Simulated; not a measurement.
# K2PbSe2O8, a composed functional: a self-consistent calculation at fixed positions

Program: an electronic-structure code (development build), plane waves with its own PAW datasets. The cell is a known structure type with other elements put in, then strained and with its atoms displaced. It was generated, and needn't be a real material.

## Input

Lengths are in Å, energies in eV and positions fractional. Keys for the starting density, mixing and convergence are left out.

```yaml
crystal:
  lattice:
    - [2.822293, 4.884343, -0.000151]
    - [-2.818604, 4.882213, 0.000414]
    - [-0.001944, -3.255323, 7.132382]
  atoms:
    - { symbol: K, position: [0.805504, 0.79976, 0.405804] }
    - { symbol: K, position: [0.210588, 0.204167, 0.6068] }
    - { symbol: Pb, position: [0.998868, 0.991095, 0.992991] }
    - { symbol: Se, position: [0.397303, 0.41195, 0.213712] }
    - { symbol: Se, position: [0.608013, 0.588357, 0.797936] }
    - { symbol: O, position: [0.3207, 0.336697, 0.991787] }
    - { symbol: O, position: [0.67046, 0.681108, 0.002523] }
    - { symbol: O, position: [0.704558, 0.279513, 0.267677] }
    - { symbol: O, position: [0.310362, 0.706972, 0.291587] }
    - { symbol: O, position: [0.268257, 0.279398, 0.279556] }
    - { symbol: O, position: [0.732844, 0.720033, 0.730341] }
    - { symbol: O, position: [0.702394, 0.285898, 0.723374] }
    - { symbol: O, position: [0.294332, 0.718793, 0.725063] }
kpoints:
  mp_grid: { grid: [4, 4, 3], shift: [0.5, 0.5, 0.0] }
magnetization:
  spin_polarized: false
scf:
  occupations: { method: fermi_dirac }
  lower_state_search: "off"
hamiltonian:
  pseudopotentials: { kind: paw }
  xc: { exchange: r2scan, correlation: pbe }
basis:
  ecutwfc: 500
```

## Result

- Free energy: -30499.6354 eV per cell, -2346.1258 eV per atom (its zero depends on the PAW datasets)
- Energy extrapolated to zero smearing: -30499.6354 eV per cell
- Valence electrons: 112
- k-points at the start of the run: 24
- Spin: not polarised

Electrons near each atom are the smooth valence density's integral over a sphere (radii in Å: K 1.40, Pb 1.40, Se 1.40, O 0.95). The spheres may overlap, only waves up to 11 Å⁻¹ are summed, and the values aren't ionic charges.

| Atom | Electrons |
|---|---|
| K 1 | 7.83 |
| K 2 | 7.83 |
| Pb 3 | 11.63 |
| Se 4 | 21.03 |
| Se 5 | 21.32 |
| O 6 | 5.93 |
| O 7 | 6.16 |
| O 8 | 6.19 |
| O 9 | 6.26 |
| O 10 | 5.98 |
| O 11 | 6.02 |
| O 12 | 6.19 |
| O 13 | 6.10 |

Long-wave Fourier components of the smooth valence density, as its integral over the cell times exp(-iG·r), in electrons:

| h k l | d, Å | Re | Im |
|---|---|---|---|
| 0 0 1 | 7.133 | 12.8 | 1.09 |
| 1 0 0 | 4.763 | -19.1 | 0.16 |
| 0 1 0 | 4.761 | -19.7 | 0.76 |
| 1 1 -1 | 4.761 | -17.6 | -0.06 |
| 1 0 -1 | 4.445 | 15.5 | 0.45 |
| 1 1 0 | 4.442 | 12.8 | 1.25 |
| 0 1 -1 | 4.442 | 13.2 | -0.03 |
| 1 0 1 | 3.607 | -18.5 | 2.23 |
| 0 1 1 | 3.607 | -17.9 | 1.22 |
| 1 1 -2 | 3.606 | -19.8 | -0.58 |
| 0 0 2 | 3.566 | -26.0 | 3.29 |
| 1 0 -2 | 3.220 | 37.6 | 0.56 |
| 1 1 1 | 3.219 | 35.4 | -1.38 |
| 0 1 -2 | 3.218 | 39.4 | 3.15 |

This state isn't known to be the ground state.
